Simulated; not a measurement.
# SeBrH2, PBE: a self-consistent calculation at fixed positions

Program: an electronic-structure code (development build), plane waves with its own PAW datasets. The system is an isolated atom, molecule or cluster in a periodic box.

## Input

Lengths are in Å, energies in eV and positions fractional. Keys for the starting density, mixing and convergence are left out.

```yaml
crystal:
  lattice:
    - [13.500554, 0.0, 0.0]
    - [0.0, 13.500554, 0.0]
    - [0.0, 0.0, 13.500554]
  atoms:
    - { symbol: Se, position: [0.5, 0.5, 0.5], spin: 1.0 }
    - { symbol: Br, position: [0.651137177, 0.5, 0.562089693] }
    - { symbol: H, position: [0.452283653, 0.582647137, 0.539205355] }
    - { symbol: H, position: [0.452283653, 0.417352863, 0.539205355] }
kpoints:
  mp_grid: { grid: [1, 1, 1], shift: [0.0, 0.0, 0.0] }
magnetization:
  spin_polarized: true
scf:
  occupations: { method: fermi_dirac }
hamiltonian:
  pseudopotentials: { kind: paw }
  xc: pbe
basis:
  ecutwfc: 420
```

## Result

- Free energy: -8281.4163 eV per cell, -2070.3541 eV per atom (its zero depends on the PAW datasets)
- Energy extrapolated to zero smearing: -8281.4056 eV per cell
- Valence electrons: 25
- k-points at the start of the run: 1
- Spin: collinear
- Total spin moment of the cell: about 1.0 μB

Electrons near each atom are the smooth valence density's integral over a sphere (radii in Å: Se 1.40, Br 1.40, H 0.66). The spheres may overlap, only waves up to 11 Å⁻¹ are summed, and the values aren't ionic charges. The spin moments are the program's own, from other spheres that don't overlap.

| Atom | Electrons | Spin moment, μB |
|---|---|---|
| Se 1 | 15.65 | 0.04 |
| Br 2 | 6.22 | 0.23 |
| H 3 | 0.76 | 0.00 |
| H 4 | 0.76 | 0.00 |

Long-wave Fourier components of the smooth valence density, as its integral over the cell times exp(-iG·r), in electrons:

| h k l | d, Å | Re | Im |
|---|---|---|---|
| 0 0 1 | 13.501 | -23.7 | 3.02 |
| 0 1 0 | 13.501 | -24.1 | 0.00 |
| 1 0 0 | 13.501 | -21.2 | 5.03 |
| 0 1 1 | 9.546 | 22.8 | -2.84 |
| 0 1 -1 | 9.546 | 22.8 | 2.84 |
| 1 0 1 | 9.546 | 18.4 | -6.22 |
| 1 0 -1 | 9.546 | 22.3 | -2.57 |
| 1 1 0 | 9.546 | 20.5 | -4.85 |
| 1 -1 0 | 9.546 | 20.5 | -4.85 |
| 1 1 1 | 7.795 | -17.7 | 5.94 |
| 1 1 -1 | 7.795 | -21.5 | 2.54 |
| 1 -1 1 | 7.795 | -17.7 | 5.94 |
| 1 -1 -1 | 7.795 | -21.5 | 2.54 |
| 0 0 2 | 6.750 | 20.2 | -4.93 |

This state isn't known to be the ground state.
